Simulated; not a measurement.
# RuK2F6, PBE +U with spin-orbit coupling: a self-consistent calculation at fixed positions

Program: an electronic-structure code (development build), plane waves with its own PAW datasets. The cell is a known structure type with other elements put in, at an estimated volume. It was generated, and needn't be a real material.

## Input

Lengths are in Å, energies in eV and positions fractional. Keys for the starting density, mixing and convergence are left out.

```yaml
crystal:
  lattice:
    - [0.0, 4.15653168, 4.15653168]
    - [4.15653168, 0.0, 4.15653168]
    - [4.15653168, 4.15653168, 0.0]
  atoms:
    - { symbol: Ru, position: [0.0, 0.0, 0.0] }
    - { symbol: K, position: [0.25, 0.25, 0.25] }
    - { symbol: K, position: [0.75, 0.75, 0.75] }
    - { symbol: F, position: [0.764700054, 0.235299946, 0.235299946] }
    - { symbol: F, position: [0.235299946, 0.764700054, 0.764700054] }
    - { symbol: F, position: [0.235299946, 0.764700054, 0.235299946] }
    - { symbol: F, position: [0.764700054, 0.235299946, 0.764700054] }
    - { symbol: F, position: [0.235299946, 0.235299946, 0.764700054] }
    - { symbol: F, position: [0.764700054, 0.764700054, 0.235299946] }
kpoints:
  mp_grid: { grid: [4, 4, 4], shift: [0.0, 0.0, 0.0] }
magnetization:
  noncollinear: true
  spin_orbit: true
scf:
  occupations: { method: fermi_dirac }
hamiltonian:
  pseudopotentials: { kind: paw_fr }
  xc: pbe
  hubbard:
    projectors: all-electron-ortho-atomic
    sites: [{ species: Ru, l: d, u_eff: 3.5 }]
    double_counting: amf
basis:
  ecutwfc: 420
```

## Result

- Free energy: -13811.6776 eV per cell, -1534.6308 eV per atom (its zero depends on the PAW datasets)
- Energy extrapolated to zero smearing: -13811.6772 eV per cell
- Valence electrons: 76
- k-points at the start of the run: 8
- Spin: spinor wavefunctions, with every site's spin moment under 0.01 μB

Electrons near each atom are the smooth valence density's integral over a sphere (radii in Å: Ru 1.40, K 1.40, F 0.96). The spheres may overlap, only waves up to 11 Å⁻¹ are summed, and the values aren't ionic charges.

| Atom | Electrons |
|---|---|
| Ru 1 | 15.55 |
| K 2 | 7.81 |
| K 3 | 7.81 |
| F 4 | 6.69 |
| F 5 | 6.69 |
| F 6 | 6.69 |
| F 7 | 6.69 |
| F 8 | 6.69 |
| F 9 | 6.69 |

Eigenvalues of the Hubbard occupation matrices (spin and orbital together):

- Ru 1 4d: 0.26 0.26 0.36 0.36 0.36 0.36 0.99 0.99 0.99 0.99

Long-wave Fourier components of the smooth valence density, as the integral over the cell of the density times exp(-iG·r), in electrons:

| h k l | d, Å | Re | Im |
|---|---|---|---|
| 0 0 1 | 4.800 | 16.0 | 0.00 |
| 0 1 0 | 4.800 | 16.0 | 0.00 |
| 1 0 0 | 4.800 | 16.0 | 0.00 |
| 1 1 1 | 4.800 | 16.0 | 0.00 |
| 0 1 1 | 4.157 | 11.6 | 0.00 |
| 1 0 1 | 4.157 | 11.6 | 0.00 |
| 1 1 0 | 4.157 | 11.6 | 0.00 |
| 0 1 -1 | 2.939 | 8.66 | 0.00 |
| 1 0 -1 | 2.939 | 8.66 | 0.00 |
| 1 1 2 | 2.939 | 8.66 | 0.00 |
| 1 2 1 | 2.939 | 8.66 | 0.00 |
| 1 -1 0 | 2.939 | 8.66 | 0.00 |
| 2 1 1 | 2.939 | 8.66 | 0.00 |
| 0 1 2 | 2.506 | 6.98 | 0.00 |

A later search on this cell and these settings reached a state 33 meV per atom lower, so the state above isn't the ground state.
